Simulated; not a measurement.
# Rb2PtS2, a composed functional: a self-consistent calculation at fixed positions

Program: an electronic-structure code (development build), plane waves with its own PAW datasets. The cell is a known structure type with other elements put in, at an estimated volume. It was generated, and needn't be a real material.

## Input

Lengths are in Å, energies in eV and positions fractional. Keys for the starting density, mixing and convergence are left out.

```yaml
crystal:
  lattice:
    - [0.0, 0.0, 3.738839]
    - [4.879237, -3.686766, 1.869419]
    - [4.879237, 3.686766, -1.869419]
  atoms:
    - { symbol: Rb, position: [0.5, 0.692, 0.692] }
    - { symbol: Rb, position: [0.5, 0.308, 0.308] }
    - { symbol: Pt, position: [0.0, 0.0, 0.0] }
    - { symbol: S, position: [0.716, 0.784, 0.216] }
    - { symbol: S, position: [0.284, 0.216, 0.784] }
kpoints:
  mp_grid: { grid: [3, 2, 2], shift: [0, 0, 0] }
magnetization:
  spin_polarized: false
scf:
  occupations: { method: fermi_dirac }
hamiltonian:
  pseudopotentials: { kind: paw }
  xc:
    exchange: pbe
    correlation: pbe
    exx: { coeff: 0.181, omega: 0.21 }
basis:
  ecutwfc: 420
```

## Result

The hybrid ran on the mesh above. Its free energy and density were then corrected to a 5×3×3 mesh, by adding the change that a PBE run showed between the two meshes.

- Free energy: -20872.5155 eV per cell, -4174.5031 eV per atom (its zero depends on the PAW datasets)
- Valence electrons: 48
- k-points at the start of the run: 6
- Spin: not polarised

Electrons near each atom are the smooth valence density's integral over a sphere (radii in Å: Rb 1.40, Pt 1.40, S 1.32). The spheres may overlap, only waves up to 11 Å⁻¹ are summed, and the values aren't ionic charges.

| Atom | Electrons |
|---|---|
| Rb 1 | 7.48 |
| Rb 2 | 7.48 |
| Pt 3 | 16.98 |
| S 4 | 5.35 |
| S 5 | 5.35 |

Long-wave Fourier components of the smooth valence density, as its integral over the cell times exp(-iG·r), in electrons:

| h k l | d, Å | Re | Im |
|---|---|---|---|
| 0 0 1 | 5.883 | 12.7 | 0.00 |
| 0 1 0 | 5.883 | 12.7 | 0.00 |
| 0 1 1 | 4.879 | 14.1 | 0.00 |
| 0 1 -1 | 3.687 | 16.6 | 0.00 |
| 1 1 0 | 3.491 | 9.10 | 0.00 |
| 1 0 -1 | 3.491 | 9.10 | 0.00 |
| 1 0 0 | 3.335 | 1.22 | 0.00 |
| 1 1 -1 | 3.335 | 1.22 | 0.00 |
| 0 1 2 | 2.976 | 19.0 | 0.00 |
| 0 2 1 | 2.976 | 19.0 | 0.00 |
| 0 0 2 | 2.942 | -0.04 | 0.00 |
| 0 2 0 | 2.942 | -0.04 | 0.00 |
| 1 1 1 | 2.753 | 14.6 | 0.00 |
| 1 -1 -1 | 2.753 | 14.6 | 0.00 |

This state isn't known to be the ground state.
